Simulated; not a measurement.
# CeCuGa3, r2SCAN: a self-consistent calculation at fixed positions

Program: an electronic-structure code (development build), plane waves with its own PAW datasets. The cell matches entry 4344612 of the Crystallography Open Database, at 1.037 times its volume per atom.

## Input

Lengths are in Å, energies in eV and positions fractional. Keys for the starting density, mixing and convergence are left out.

```yaml
crystal:
  lattice:
    - [-2.15044011, 2.15044011, 5.282692]
    - [2.15044011, -2.15044011, 5.282692]
    - [2.15044011, 2.15044011, -5.282692]
  atoms:
    - { symbol: Ce, position: [0.1365, 0.1365, 0.0] }
    - { symbol: Cu, position: [0.5221, 0.5221, 0.0] }
    - { symbol: Ga, position: [0.8858, 0.3858, 0.5] }
    - { symbol: Ga, position: [0.3858, 0.8858, 0.5] }
    - { symbol: Ga, position: [0.7504, 0.7504, 0.0] }
kpoints:
  mp_grid: { grid: [5, 5, 6], shift: [0.5, 0.5, 0.5] }
magnetization:
  spin_polarized: false
scf:
  occupations: { method: cold, width: 0.0518 }
  lower_state_search: standard
hamiltonian:
  pseudopotentials: { kind: paw }
  xc: r2scan
basis:
  ecutwfc: 500
```

## Result

- Free energy: -24594.0703 eV per cell, -4918.8141 eV per atom (its zero depends on the PAW datasets)
- Energy extrapolated to zero smearing: -24594.0701 eV per cell
- Valence electrons: 70
- k-points at the start of the run: 45
- Spin: not polarised

Electrons near each atom are the smooth valence density's integral over a sphere (radii in Å: Ce 1.40, Cu 1.40, Ga 1.40). The spheres may overlap, only waves up to 11 Å⁻¹ are summed, and the values aren't ionic charges.

| Atom | Electrons |
|---|---|
| Ce 1 | 9.21 |
| Cu 2 | 18.64 |
| Ga 3 | 12.11 |
| Ga 4 | 12.11 |
| Ga 5 | 12.27 |

Long-wave Fourier components of the smooth valence density, as its integral over the cell times exp(-iG·r), in electrons:

| h k l | d, Å | Re | Im |
|---|---|---|---|
| 1 1 -1 | 5.283 | 7.16 | 9.38 |
| 0 1 0 | 3.983 | -11.7 | 7.65 |
| 0 1 -1 | 3.983 | -11.7 | 7.65 |
| 1 0 0 | 3.983 | -11.7 | 7.65 |
| 1 0 -1 | 3.983 | -11.7 | 7.65 |
| 0 0 1 | 3.041 | 9.99 | 0.00 |
| 1 -1 0 | 3.041 | 9.99 | 0.00 |
| 1 2 -2 | 2.725 | -15.9 | -5.01 |
| 1 2 -1 | 2.725 | -15.9 | -5.01 |
| 2 1 -2 | 2.725 | -15.9 | -5.01 |
| 2 1 -1 | 2.725 | -15.9 | -5.01 |
| 2 2 -2 | 2.641 | 0.52 | -1.80 |
| 0 2 -1 | 2.636 | 1.90 | -23.8 |
| 1 1 0 | 2.636 | 1.90 | -23.8 |

This state isn't known to be the ground state.
